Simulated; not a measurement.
# La4In2, PBE: a self-consistent calculation at fixed positions

Program: an electronic-structure code (development build), plane waves with its own PAW datasets. The cell is disordered. It was generated, and needn't be a real material.

## Input

Lengths are in Å, energies in eV and positions fractional. Keys for the starting density, mixing and convergence are left out.

```yaml
crystal:
  lattice:
    - [6.769924, 0.471995, 0.617437]
    - [0.496615, 4.873461, -1.256815]
    - [-0.509013, 0.078067, 6.00864]
  atoms:
    - { symbol: La, position: [0.30854, 0.46636, 0.007872] }
    - { symbol: La, position: [0.577812, 0.426182, 0.4804] }
    - { symbol: In, position: [0.610669, 0.944199, 0.844054] }
    - { symbol: In, position: [0.346763, 0.984562, 0.518157] }
    - { symbol: La, position: [0.817349, 0.439038, 0.981768] }
    - { symbol: La, position: [0.931181, 0.883387, 0.464922] }
kpoints:
  mp_grid: { grid: [3, 4, 3], shift: [0.5, 0.5, 0.5] }
magnetization:
  spin_polarized: false
scf:
  occupations: { method: fermi_dirac }
  lower_state_search: "off"
hamiltonian:
  pseudopotentials: { kind: paw }
  xc: pbe
basis:
  ecutwfc: 420
```

## Result

- Free energy: -36194.6477 eV per cell, -6032.4413 eV per atom (its zero depends on the PAW datasets)
- Energy extrapolated to zero smearing: -36194.5264 eV per cell
- Valence electrons: 70
- k-points at the start of the run: 18
- Spin: not polarised

Electrons near each atom are the smooth valence density's integral over a sphere (radii in Å: La 1.40, In 1.40). The spheres may overlap, only waves up to 11 Å⁻¹ are summed, and the values aren't ionic charges.

| Atom | Electrons |
|---|---|
| La 1 | 8.29 |
| La 2 | 8.44 |
| In 3 | 11.78 |
| In 4 | 11.70 |
| La 5 | 8.40 |
| La 6 | 8.31 |

Long-wave Fourier components of the smooth valence density, as its integral over the cell times exp(-iG·r), in electrons:

| h k l | d, Å | Re | Im |
|---|---|---|---|
| 1 0 0 | 6.739 | -14.8 | 5.59 |
| 0 0 1 | 5.844 | -4.67 | 8.25 |
| 0 1 0 | 4.851 | 5.20 | 1.93 |
| 1 0 1 | 4.513 | -2.83 | -1.40 |
| 1 0 -1 | 4.323 | 5.98 | 12.8 |
| 0 1 -1 | 4.289 | -13.6 | -12.1 |
| 1 1 0 | 4.247 | -4.25 | 0.30 |
| 1 1 -1 | 3.792 | -7.68 | 13.5 |
| 1 -1 0 | 3.687 | -2.85 | -4.37 |
| 1 -1 1 | 3.467 | -10.8 | 10.6 |
| 2 0 0 | 3.370 | -2.34 | 5.86 |
| 0 1 1 | 3.348 | -13.8 | 3.97 |
| 1 1 1 | 3.163 | -5.64 | -2.93 |
| 2 1 0 | 2.982 | 3.72 | 2.37 |

This state isn't known to be the ground state.
